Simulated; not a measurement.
# GeBaAg2Se4, PBE: a self-consistent calculation at fixed positions

Program: an electronic-structure code (development build), plane waves with its own PAW datasets. The cell is disordered. It was generated, and needn't be a real material.

## Input

Lengths are in Å, energies in eV and positions fractional. Keys for the starting density, mixing and convergence are left out.

```yaml
crystal:
  lattice:
    - [5.885391, 2.102923, 0.468739]
    - [0.128029, 7.430814, -0.064197]
    - [1.110301, 0.563265, 5.533709]
  atoms:
    - { symbol: Ge, position: [0.580657, 0.425962, 0.403287] }
    - { symbol: Ba, position: [0.884602, 0.971574, 0.569394] }
    - { symbol: Ag, position: [0.634214, 0.792411, 0.175944] }
    - { symbol: Ag, position: [0.223306, 0.586422, 0.118695] }
    - { symbol: Se, position: [0.348707, 0.902982, 0.811788] }
    - { symbol: Se, position: [0.912872, 0.495602, 0.596705] }
    - { symbol: Se, position: [0.020959, 0.300154, 0.023508] }
    - { symbol: Se, position: [0.324849, 0.178959, 0.400729] }
kpoints:
  mp_grid: { grid: [3, 3, 4], shift: [0.0, 0.5, 0.0] }
magnetization:
  spin_polarized: false
scf:
  occupations: { method: fermi_dirac }
  lower_state_search: "off"
hamiltonian:
  pseudopotentials: { kind: paw }
  xc: pbe
basis:
  ecutwfc: 420
```

## Result

- Free energy: -47302.7697 eV per cell, -5912.8462 eV per atom (its zero depends on the PAW datasets)
- Energy extrapolated to zero smearing: -47302.6905 eV per cell
- Valence electrons: 126
- k-points at the start of the run: 19
- Spin: not polarised

Electrons near each atom are the smooth valence density's integral over a sphere (radii in Å: Ge 1.40, Ba 1.40, Ag 1.40, Se 1.40). The spheres may overlap, only waves up to 11 Å⁻¹ are summed, and the values aren't ionic charges.

| Atom | Electrons |
|---|---|
| Ge 1 | 12.48 |
| Ba 2 | 7.29 |
| Ag 3 | 17.84 |
| Ag 4 | 17.83 |
| Se 5 | 14.75 |
| Se 6 | 14.73 |
| Se 7 | 14.70 |
| Se 8 | 14.77 |

Long-wave Fourier components of the smooth valence density, as the integral over the cell of the density times exp(-iG·r), in electrons:

| h k l | d, Å | Re | Im |
|---|---|---|---|
| 0 1 0 | 6.959 | -15.0 | 2.27 |
| 1 0 0 | 5.641 | -2.49 | -12.1 |
| 0 0 1 | 5.428 | -0.21 | -19.4 |
| 1 1 0 | 5.363 | -24.4 | -21.2 |
| 1 0 1 | 4.595 | 7.70 | -0.09 |
| 1 1 1 | 4.422 | 15.7 | -1.67 |
| 0 1 -1 | 4.298 | 1.84 | 3.00 |
| 0 1 1 | 4.263 | 1.59 | 29.2 |
| 1 -1 0 | 3.796 | -8.52 | 8.80 |
| 1 2 0 | 3.549 | -12.9 | -6.72 |
| 0 2 0 | 3.479 | 3.58 | 14.0 |
| 1 0 -1 | 3.463 | 6.44 | -27.8 |
| 1 -1 1 | 3.433 | -0.11 | 17.8 |
| 1 1 -1 | 3.405 | -14.8 | -10.5 |

This state isn't known to be the ground state.
